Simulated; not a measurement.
# LaSi2Fe2, a composed functional: a self-consistent calculation at fixed positions

Program: an electronic-structure code (development build), plane waves with its own PAW datasets. The cell is a known structure type with other elements put in, at an estimated volume. It was generated, and needn't be a real material.

## Input

Lengths are in Å, energies in eV and positions fractional. Keys for the starting density, mixing and convergence are left out.

```yaml
crystal:
  lattice:
    - [0.0, 4.105255, 0.0]
    - [4.105255, 0.0, 0.0]
    - [2.052627, 2.052627, -5.118041]
  atoms:
    - { symbol: La, position: [0.0, 0.0, 0.0] }
    - { symbol: Si, position: [0.3648, 0.3648, 0.2704] }
    - { symbol: Si, position: [0.6352, 0.6352, 0.7296] }
    - { symbol: Fe, position: [0.75, 0.25, 0.5] }
    - { symbol: Fe, position: [0.25, 0.75, 0.5] }
kpoints:
  mp_grid: { grid: [3, 3, 2], shift: [0, 0, 0] }
magnetization:
  spin_polarized: false
scf:
  occupations: { method: gaussian, width: 0.0203 }
hamiltonian:
  pseudopotentials: { kind: paw }
  xc: { preset: r2scan0, exx: 0.146 }
basis:
  ecutwfc: 500
```

## Result

The hybrid ran on the mesh above. Its free energy and density were then corrected to a 5×5×4 mesh, by adding the change that an r2SCAN run showed between the two meshes.

- Free energy: -16511.5866 eV per cell, -3302.3173 eV per atom (its zero depends on the PAW datasets)
- Valence electrons: 51
- k-points at the start of the run: 8
- Spin: not polarised

Electrons near each atom are the smooth valence density's integral over a sphere (radii in Å: La 1.40, Si 1.40, Fe 1.40). The spheres may overlap, only waves up to 11 Å⁻¹ are summed, and the values aren't ionic charges.

| Atom | Electrons |
|---|---|
| La 1 | 8.18 |
| Si 2 | 3.61 |
| Si 3 | 3.61 |
| Fe 4 | 15.96 |
| Fe 5 | 15.96 |

Long-wave Fourier components of the smooth valence density, as its integral over the cell times exp(-iG·r), in electrons:

| h k l | d, Å | Re | Im |
|---|---|---|---|
| 0 0 1 | 5.118 | -21.7 | 0.00 |
| 0 1 0 | 3.810 | 3.21 | 0.00 |
| 0 1 1 | 3.810 | 3.20 | 0.00 |
| 1 0 0 | 3.810 | 3.21 | 0.00 |
| 1 0 1 | 3.810 | 3.20 | 0.00 |
| 1 1 1 | 2.903 | -16.9 | 0.00 |
| 1 -1 0 | 2.903 | -16.9 | 0.00 |
| 0 1 2 | 2.624 | 4.15 | 0.00 |
| 0 1 -1 | 2.624 | 4.16 | 0.00 |
| 1 0 2 | 2.624 | 4.15 | 0.00 |
| 1 0 -1 | 2.624 | 4.16 | 0.00 |
| 0 0 2 | 2.559 | 22.2 | 0.00 |
| 1 1 0 | 2.525 | 23.1 | 0.00 |
| 1 1 2 | 2.525 | 23.1 | 0.00 |

This state isn't known to be the ground state.
